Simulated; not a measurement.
# Fe2O6B2, PBE +U: a self-consistent calculation at fixed positions

Program: an electronic-structure code (development build), plane waves with its own PAW datasets. The cell is a known structure type with other elements put in, at an estimated volume. It was generated, and needn't be a real material.

## Input

Lengths are in Å, energies in eV and positions fractional. Keys for the starting density, mixing and convergence are left out.

```yaml
crystal:
  lattice:
    - [2.288666, 3.964082, 0.0]
    - [-2.288666, 3.964082, 0.0]
    - [0.0, -2.642721, 4.747824]
  atoms:
    - { symbol: Fe, position: [0.0, 0.0, 0.0], spin: 4.0 }
    - { symbol: Fe, position: [0.5, 0.5, 0.5], spin: 4.0 }
    - { symbol: O, position: [0.95, 0.25, 0.75] }
    - { symbol: O, position: [0.55, 0.95, 0.75] }
    - { symbol: O, position: [0.25, 0.55, 0.75] }
    - { symbol: O, position: [0.05, 0.75, 0.25] }
    - { symbol: O, position: [0.45, 0.05, 0.25] }
    - { symbol: O, position: [0.75, 0.45, 0.25] }
    - { symbol: B, position: [0.25, 0.25, 0.75] }
    - { symbol: B, position: [0.75, 0.75, 0.25] }
kpoints:
  mp_grid: { grid: [5, 5, 4], shift: [0.0, 0.0, 0.5] }
magnetization:
  spin_polarized: true
scf:
  occupations: { method: fermi_dirac }
hamiltonian:
  pseudopotentials: { kind: paw }
  xc: pbe
  hubbard:
    projectors: all-electron-ortho-atomic
    sites:
      - { species: Fe, l: d, u_eff: 5.53 }
      - { species: O, l: p, u_eff: 0.0 }
    v: [{ species: [Fe, O], l: [d, p], v: 0.73, r_cut: 2.398 }]
basis:
  ecutwfc: 420
```

## Result

- Free energy: -12676.8876 eV per cell, -1267.6888 eV per atom (its zero depends on the PAW datasets)
- Energy extrapolated to zero smearing: -12676.8876 eV per cell
- Valence electrons: 74
- k-points at the start of the run: 50 (the crystal's symmetry wasn't imposed)
- Spin: collinear
- Total spin moment of the cell: about 0.0 μB

Electrons near each atom are the smooth valence density's integral over a sphere (radii in Å: Fe 1.40, O 0.95, B 1.15). The spheres may overlap, only waves up to 11 Å⁻¹ are summed, and the values aren't ionic charges. The spin moments are the program's own, from other spheres that don't overlap.

| Atom | Electrons | Spin moment, μB |
|---|---|---|
| Fe 1 | 15.82 | -3.94 |
| Fe 2 | 15.82 | 3.94 |
| O 3 | 5.94 | 0.00 |
| O 4 | 5.94 | 0.00 |
| O 5 | 5.94 | 0.00 |
| O 6 | 5.94 | 0.00 |
| O 7 | 5.94 | 0.00 |
| O 8 | 5.94 | 0.00 |
| B 9 | 5.38 | 0.00 |
| B 10 | 5.38 | 0.00 |

Long-wave Fourier components of the smooth valence density, as its integral over the cell times exp(-iG·r), in electrons:

| h k l | d, Å | Re | Im |
|---|---|---|---|
| 0 1 -1 | 3.464 | 17.3 | 0.00 |
| 1 0 -1 | 3.464 | 17.3 | 0.00 |
| 1 1 0 | 3.464 | 17.3 | 0.00 |
| 0 1 1 | 2.649 | 25.7 | 0.00 |
| 1 0 1 | 2.649 | 25.7 | 0.00 |
| 1 1 -2 | 2.649 | 25.7 | 0.00 |
| 0 0 2 | 2.374 | -4.96 | 0.00 |
| 1 -1 0 | 2.289 | 9.71 | 0.00 |
| 1 2 -1 | 2.289 | 9.71 | 0.00 |
| 2 1 -1 | 2.289 | 9.71 | 0.00 |
| 1 -1 1 | 2.062 | -15.9 | 0.00 |
| 1 -1 -1 | 2.062 | 15.9 | 0.00 |
| 1 2 0 | 2.062 | -15.9 | 0.00 |
| 2 1 0 | 2.062 | 15.9 | 0.00 |

This state isn't known to be the ground state.
